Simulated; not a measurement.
# Cl8Pd2Br4, PBE: a self-consistent calculation at fixed positions

Program: an electronic-structure code (development build), plane waves with its own PAW datasets. The cell is a known structure type with other elements put in, at an estimated volume. It was generated, and needn't be a real material.

## Input

Lengths are in Å, energies in eV and positions fractional. Keys for the starting density, mixing and convergence are left out.

```yaml
crystal:
  lattice:
    - [5.297009, 4.22742, 0.0]
    - [5.297009, -4.22742, 0.0]
    - [0.0, 0.0, -8.483195]
  atoms:
    - { symbol: Cl, position: [0.7716, 0.7716, 0.0] }
    - { symbol: Cl, position: [0.7284, 0.7284, 0.5] }
    - { symbol: Cl, position: [0.2284, 0.2284, 0.0] }
    - { symbol: Cl, position: [0.2716, 0.2716, 0.5] }
    - { symbol: Pd, position: [0.0, 0.0, 0.0] }
    - { symbol: Pd, position: [0.5, 0.5, 0.5] }
    - { symbol: Br, position: [0.9777, 0.5223, 0.75] }
    - { symbol: Br, position: [0.5223, 0.9777, 0.25] }
    - { symbol: Br, position: [0.0223, 0.4777, 0.25] }
    - { symbol: Br, position: [0.4777, 0.0223, 0.75] }
    - { symbol: Cl, position: [0.815, 0.185, 0.794] }
    - { symbol: Cl, position: [0.685, 0.315, 0.294] }
    - { symbol: Cl, position: [0.185, 0.815, 0.206] }
    - { symbol: Cl, position: [0.315, 0.685, 0.706] }
kpoints:
  mp_grid: { grid: [3, 3, 2], shift: [0.0, 0.0, 0.5] }
magnetization:
  spin_polarized: false
scf:
  occupations: { method: fermi_dirac }
  lower_state_search: "off"
hamiltonian:
  pseudopotentials: { kind: paw }
  xc: pbe
basis:
  ecutwfc: 420
```

## Result

- Free energy: -33713.1089 eV per cell, -2408.0792 eV per atom (its zero depends on the PAW datasets)
- Energy extrapolated to zero smearing: -33712.9142 eV per cell
- Valence electrons: 120
- k-points at the start of the run: 4
- Spin: not polarised

Electrons near each atom are the smooth valence density's integral over a sphere (radii in Å: Cl 1.28, Pd 1.40, Br 1.40). The spheres may overlap, only waves up to 11 Å⁻¹ are summed, and the values aren't ionic charges.

| Atom | Electrons |
|---|---|
| Cl 1 | 6.07 |
| Cl 2 | 6.07 |
| Cl 3 | 6.07 |
| Cl 4 | 6.07 |
| Pd 5 | 17.17 |
| Pd 6 | 17.17 |
| Br 7 | 5.80 |
| Br 8 | 5.80 |
| Br 9 | 5.80 |
| Br 10 | 5.80 |
| Cl 11 | 6.10 |
| Cl 12 | 6.10 |
| Cl 13 | 6.10 |
| Cl 14 | 6.10 |

Long-wave Fourier components of the smooth valence density, as its integral over the cell times exp(-iG·r), in electrons:

| h k l | d, Å | Re | Im |
|---|---|---|---|
| 1 1 0 | 5.297 | 10.8 | 0.00 |
| 0 1 1 | 5.213 | 35.9 | 0.00 |
| 0 1 -1 | 5.213 | 35.9 | 0.00 |
| 1 0 1 | 5.213 | 35.9 | 0.00 |
| 1 0 -1 | 5.213 | 35.9 | 0.00 |
| 0 0 2 | 4.242 | 13.8 | 0.00 |
| 1 -1 0 | 4.227 | 17.7 | 0.00 |
| 1 -1 1 | 3.784 | -8.30 | 0.00 |
| 1 -1 -1 | 3.784 | 8.30 | 0.00 |
| 0 1 2 | 3.570 | 8.14 | 0.00 |
| 0 1 -2 | 3.570 | -8.14 | 0.00 |
| 1 0 2 | 3.570 | -8.14 | 0.00 |
| 1 0 -2 | 3.570 | 8.14 | 0.00 |
| 1 1 2 | 3.311 | 9.62 | 0.00 |

This state isn't known to be the ground state.
